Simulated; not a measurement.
# Sr2La2Cd2Te6, PBE: a self-consistent calculation at fixed positions

Program: an electronic-structure code (development build), plane waves with its own PAW datasets. The cell is a known structure type with other elements put in, then strained and with its atoms displaced. It was generated, and needn't be a real material.

## Input

Lengths are in Å, energies in eV and positions fractional. Keys for the starting density, mixing and convergence are left out.

```yaml
crystal:
  lattice:
    - [4.46117, -0.002977, -0.000639]
    - [2.235944, -8.025451, -0.002549]
    - [0.001675, -0.003248, -11.686105]
  atoms:
    - { symbol: Sr, position: [0.760931, 0.50262, 0.751479] }
    - { symbol: Sr, position: [0.259825, 0.486854, 0.247248] }
    - { symbol: La, position: [0.008011, 0.006514, 0.505088] }
    - { symbol: La, position: [0.989064, 0.003322, 0.991667] }
    - { symbol: Cd, position: [0.452424, 0.080741, 0.75051] }
    - { symbol: Cd, position: [0.542039, 0.916829, 0.250186] }
    - { symbol: Te, position: [0.069211, 0.864586, 0.745973] }
    - { symbol: Te, position: [0.923755, 0.132663, 0.250437] }
    - { symbol: Te, position: [0.38047, 0.242708, 0.551552] }
    - { symbol: Te, position: [0.634349, 0.730873, 0.060351] }
    - { symbol: Te, position: [0.617526, 0.730022, 0.450994] }
    - { symbol: Te, position: [0.354288, 0.25411, 0.938053] }
kpoints:
  mp_grid: { grid: [4, 3, 2], shift: [0.5, 0.0, 0.5] }
magnetization:
  spin_polarized: false
scf:
  occupations: { method: fermi_dirac }
  lower_state_search: "off"
hamiltonian:
  pseudopotentials: { kind: paw }
  xc: pbe
basis:
  ecutwfc: 420
```

## Result

- Free energy: -77988.9801 eV per cell, -6499.0817 eV per atom (its zero depends on the PAW datasets)
- Energy extrapolated to zero smearing: -77988.8697 eV per cell
- Valence electrons: 178
- k-points at the start of the run: 12
- Spin: not polarised

Electrons near each atom are the smooth valence density's integral over a sphere (radii in Å: Sr 1.40, La 1.40, Cd 1.40, Te 1.40). The spheres may overlap, only waves up to 11 Å⁻¹ are summed, and the values aren't ionic charges.

| Atom | Electrons |
|---|---|
| Sr 1 | 7.92 |
| Sr 2 | 7.91 |
| La 3 | 8.32 |
| La 4 | 8.28 |
| Cd 5 | 18.93 |
| Cd 6 | 18.84 |
| Te 7 | 14.27 |
| Te 8 | 14.24 |
| Te 9 | 14.28 |
| Te 10 | 14.20 |
| Te 11 | 14.17 |
| Te 12 | 14.26 |

Long-wave Fourier components of the smooth valence density, as its integral over the cell times exp(-iG·r), in electrons:

| h k l | d, Å | Re | Im |
|---|---|---|---|
| 0 0 1 | 11.686 | -0.89 | 1.24 |
| 0 1 0 | 8.024 | 50.3 | -0.89 |
| 0 1 1 | 6.617 | 14.1 | 1.72 |
| 0 1 -1 | 6.613 | -16.7 | -2.01 |
| 0 0 2 | 5.843 | -20.0 | -0.41 |
| 0 1 2 | 4.725 | -17.5 | -0.35 |
| 0 1 -2 | 4.722 | -23.9 | 0.27 |
| 1 1 0 | 4.300 | -29.9 | -3.27 |
| 1 0 0 | 4.297 | -29.7 | -0.60 |
| 1 1 1 | 4.036 | -17.3 | -0.69 |
| 1 1 -1 | 4.035 | 14.1 | 2.36 |
| 1 0 1 | 4.033 | 21.0 | 2.15 |
| 1 0 -1 | 4.033 | -16.6 | -1.41 |
| 0 2 0 | 4.012 | -8.45 | -5.95 |

This state isn't known to be the ground state.
